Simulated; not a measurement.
# Cu4O2Cl4, PBE +U: a self-consistent calculation at fixed positions

Program: an electronic-structure code (development build), plane waves with its own PAW datasets. The cell matches entry 2002180 of the Crystallography Open Database, at 1.036 times its volume per atom.

## Input

Lengths are in Å, energies in eV and positions fractional. Keys for the starting density, mixing and convergence are left out.

```yaml
crystal:
  lattice:
    - [0.0, 4.85867386, 3.77542688]
    - [4.90724542, 0.0, 3.77542688]
    - [4.90724542, 4.85867386, 0.0]
  atoms:
    - { symbol: Cu, position: [0.0, 0.0, 0.0], spin: 1.0 }
    - { symbol: Cu, position: [0.0, 0.0, 0.5], spin: 1.0 }
    - { symbol: Cu, position: [0.5, 0.0, 0.0], spin: 1.0 }
    - { symbol: Cu, position: [0.0, 0.5, 0.0], spin: 1.0 }
    - { symbol: O, position: [0.125, 0.125, 0.125], spin: 0.0 }
    - { symbol: O, position: [0.875, 0.875, 0.875], spin: 0.0 }
    - { symbol: Cl, position: [0.426, 0.824, 0.824], spin: 0.0 }
    - { symbol: Cl, position: [0.824, 0.426, 0.426], spin: 0.0 }
    - { symbol: Cl, position: [0.574, 0.176, 0.176], spin: 0.0 }
    - { symbol: Cl, position: [0.176, 0.574, 0.574], spin: 0.0 }
kpoints:
  mp_grid: { grid: [4, 4, 4], shift: [0.5, 0.5, 0.0] }
magnetization:
  spin_polarized: true
scf:
  occupations: { method: fermi_dirac }
hamiltonian:
  pseudopotentials: { kind: paw }
  xc: pbe
  hubbard:
    projectors: all-electron-ortho-atomic
    sites: [{ species: Cu, l: d, u_eff: 6.97 }]
basis:
  ecutwfc: 420
```

## Result

- Free energy: -31949.4211 eV per cell, -3194.9421 eV per atom (its zero depends on the PAW datasets)
- Energy extrapolated to zero smearing: -31949.4196 eV per cell
- Valence electrons: 116
- k-points at the start of the run: 32 (the crystal's symmetry wasn't imposed)
- Spin: collinear
- Total spin moment of the cell: about 0.0 μB

Electrons near each atom are the smooth valence density's integral over a sphere (radii in Å: Cu 1.40, O 0.95, Cl 1.28). The spheres may overlap, only waves up to 11 Å⁻¹ are summed, and the values aren't ionic charges. The spin moments are the program's own, from other spheres that don't overlap.

| Atom | Electrons | Spin moment, μB |
|---|---|---|
| Cu 1 | 18.65 | -0.55 |
| Cu 2 | 18.65 | 0.55 |
| Cu 3 | 18.65 | -0.55 |
| Cu 4 | 18.65 | 0.55 |
| O 5 | 5.65 | 0.00 |
| O 6 | 5.65 | 0.00 |
| Cl 7 | 6.21 | -0.15 |
| Cl 8 | 6.21 | 0.15 |
| Cl 9 | 6.21 | -0.15 |
| Cl 10 | 6.21 | 0.15 |

Long-wave Fourier components of the smooth valence density, as the integral over the cell of the density times exp(-iG·r), in electrons:

| h k l | d, Å | Re | Im |
|---|---|---|---|
| 0 0 1 | 5.096 | 36.7 | 0.00 |
| 0 1 0 | 5.096 | 36.7 | 0.00 |
| 1 0 0 | 5.096 | 36.7 | 0.00 |
| 1 1 1 | 5.096 | -36.7 | 0.00 |
| 1 1 2 | 3.453 | 3.78 | 0.00 |
| 1 -1 0 | 3.453 | -3.78 | 0.00 |
| 1 2 1 | 2.992 | 2.32 | 0.00 |
| 1 0 -1 | 2.992 | -2.32 | 0.00 |
| 0 1 -1 | 2.981 | 22.7 | 0.00 |
| 2 1 1 | 2.981 | -22.7 | 0.00 |
| 0 1 2 | 2.868 | 14.7 | 0.00 |
| 0 2 1 | 2.868 | 14.7 | 0.00 |
| 1 2 2 | 2.868 | 14.7 | 0.00 |
| 1 -1 -1 | 2.868 | -14.7 | 0.00 |

This state isn't known to be the ground state.
